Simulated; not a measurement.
# AuOK3, a composed functional: a self-consistent calculation at fixed positions

Program: an electronic-structure code (development build), plane waves with its own PAW datasets. The cell is a slab in vacuum. It was generated, and needn't be a real material.

## Input

Lengths are in Å, energies in eV and positions fractional. Keys for the starting density, mixing and convergence are left out.

```yaml
crystal:
  lattice:
    - [5.313594, 0.0, 0.0]
    - [-0.257048, -7.516515, 0.0]
    - [0.0, 0.0, 18.93117512]
  atoms:
    - { symbol: Au, position: [0.0569, 0.110491, 0.45623823] }
    - { symbol: O, position: [0.48899, 0.603057, 0.46397275] }
    - { symbol: K, position: [0.509224, 0.877603, 0.55100516] }
    - { symbol: K, position: [0.474443, 0.388237, 0.53729423] }
    - { symbol: K, position: [0.979562, 0.659897, 0.44899484] }
kpoints:
  mp_grid: { grid: [4, 3, 1], shift: [0.5, 0.5, 0.0] }
magnetization:
  spin_polarized: false
scf:
  occupations: { method: cold, width: 0.0587 }
  lower_state_search: "off"
hamiltonian:
  pseudopotentials: { kind: paw }
  xc: { exchange: rpbe, correlation: none }
efield:
  axis: 3
  dipole_correction: true
basis:
  ecutwfc: 420
```

## Result

- Free energy: -18158.5704 eV per cell, -3631.7141 eV per atom (its zero depends on the PAW datasets)
- Energy extrapolated to zero smearing: -18158.5704 eV per cell
- Valence electrons: 52
- k-points at the start of the run: 6
- Spin: not polarised

Electrons near each atom are the smooth valence density's integral over a sphere (radii in Å: Au 1.40, O 0.95, K 1.40). The spheres may overlap, only waves up to 11 Å⁻¹ are summed, and the values aren't ionic charges.

| Atom | Electrons |
|---|---|
| Au 1 | 17.69 |
| O 2 | 5.50 |
| K 3 | 7.82 |
| K 4 | 8.01 |
| K 5 | 7.83 |

Long-wave Fourier components of the smooth valence density, as its integral over the cell times exp(-iG·r), in electrons:

| h k l | d, Å | Re | Im |
|---|---|---|---|
| 0 0 1 | 18.931 | -49.2 | -4.57 |
| 0 0 2 | 9.466 | 41.6 | 8.59 |
| 0 1 0 | 7.516 | 4.16 | -0.70 |
| 0 1 1 | 6.986 | -4.43 | -0.05 |
| 0 1 -1 | 6.986 | -3.17 | 1.66 |
| 0 0 3 | 6.310 | -30.8 | -11.4 |
| 0 1 2 | 5.886 | 3.92 | 0.56 |
| 0 1 -2 | 5.886 | 1.69 | -2.70 |
| 1 0 0 | 5.311 | 2.22 | -5.96 |
| 1 0 1 | 5.113 | -3.18 | -2.98 |
| 1 0 -1 | 5.113 | -0.79 | 14.4 |
| 0 1 3 | 4.833 | -2.79 | -0.84 |
| 0 1 -3 | 4.833 | -0.04 | 3.71 |
| 0 0 4 | 4.733 | 18.7 | 12.8 |

This state isn't known to be the ground state.
